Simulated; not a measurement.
# Si8Cu4Ce4, r2SCAN: a self-consistent calculation at fixed positions

Program: an electronic-structure code (development build), plane waves with its own PAW datasets. The cell is a known structure type with other elements put in, then strained and with its atoms displaced. It was generated, and needn't be a real material.

## Input

Lengths are in Å, energies in eV and positions fractional. Keys for the starting density, mixing and convergence are left out.

```yaml
crystal:
  lattice:
    - [6.41482, -0.060759, -0.001789]
    - [-0.067659, 6.999584, 0.055273]
    - [-0.876251, 0.060431, 6.614299]
  atoms:
    - { symbol: Si, position: [0.570848, 0.300193, 0.988706] }
    - { symbol: Si, position: [0.405564, 0.782486, 0.508513] }
    - { symbol: Si, position: [0.391134, 0.733185, 0.00379] }
    - { symbol: Si, position: [0.611942, 0.241188, 0.496796] }
    - { symbol: Si, position: [0.087005, 0.390432, 0.289038] }
    - { symbol: Si, position: [0.879028, 0.891794, 0.215399] }
    - { symbol: Si, position: [0.889252, 0.603584, 0.753805] }
    - { symbol: Si, position: [0.090491, 0.093784, 0.787445] }
    - { symbol: Cu, position: [0.019291, 0.650957, 0.056134] }
    - { symbol: Cu, position: [0.930054, 0.181569, 0.431942] }
    - { symbol: Cu, position: [0.911347, 0.307615, 0.977211] }
    - { symbol: Cu, position: [0.060938, 0.850805, 0.554079] }
    - { symbol: Ce, position: [0.323179, 0.027805, 0.18611] }
    - { symbol: Ce, position: [0.68841, 0.573172, 0.274142] }
    - { symbol: Ce, position: [0.684904, 0.950298, 0.801552] }
    - { symbol: Ce, position: [0.317102, 0.46795, 0.699667] }
kpoints:
  mp_grid: { grid: [3, 3, 3], shift: [0.5, 0.0, 0.0] }
magnetization:
  spin_polarized: false
scf:
  occupations: { method: fermi_dirac, width: 0.0228 }
  lower_state_search: standard
hamiltonian:
  pseudopotentials: { kind: paw }
  xc: r2scan
basis:
  ecutwfc: 500
```

## Result

- Free energy: -57993.6059 eV per cell, -3624.6004 eV per atom (its zero depends on the PAW datasets)
- Energy extrapolated to zero smearing: -57993.5910 eV per cell
- Valence electrons: 156
- k-points at the start of the run: 14
- Spin: not polarised

Electrons near each atom are the smooth valence density's integral over a sphere (radii in Å: Si 1.40, Cu 1.40, Ce 1.40). The spheres may overlap, only waves up to 11 Å⁻¹ are summed, and the values aren't ionic charges.

| Atom | Electrons |
|---|---|
| Si 1 | 3.56 |
| Si 2 | 3.51 |
| Si 3 | 3.57 |
| Si 4 | 3.37 |
| Si 5 | 3.66 |
| Si 6 | 3.51 |
| Si 7 | 3.46 |
| Si 8 | 3.37 |
| Cu 9 | 19.12 |
| Cu 10 | 19.08 |
| Cu 11 | 18.96 |
| Cu 12 | 18.85 |
| Ce 13 | 9.54 |
| Ce 14 | 9.60 |
| Ce 15 | 9.53 |
| Ce 16 | 9.54 |

Long-wave Fourier components of the smooth valence density, as its integral over the cell times exp(-iG·r), in electrons:

| h k l | d, Å | Re | Im |
|---|---|---|---|
| 0 1 0 | 6.998 | 1.50 | -0.06 |
| 0 0 1 | 6.613 | 4.46 | -4.86 |
| 1 0 0 | 6.358 | 49.5 | 8.98 |
| 1 0 -1 | 4.918 | -3.51 | 11.7 |
| 0 1 1 | 4.845 | -25.1 | 1.78 |
| 0 1 -1 | 4.769 | -19.8 | -3.42 |
| 1 -1 0 | 4.746 | -14.9 | -0.44 |
| 1 1 0 | 4.667 | 16.0 | -4.94 |
| 1 0 1 | 4.309 | 4.34 | 1.84 |
| 1 -1 -1 | 4.071 | -15.3 | -7.04 |
| 1 1 -1 | 3.977 | -11.0 | -6.59 |
| 1 -1 1 | 3.671 | -36.7 | 0.01 |
| 1 1 1 | 3.667 | -47.1 | 2.28 |
| 0 2 0 | 3.499 | -16.9 | -1.01 |

This state isn't known to be the ground state.
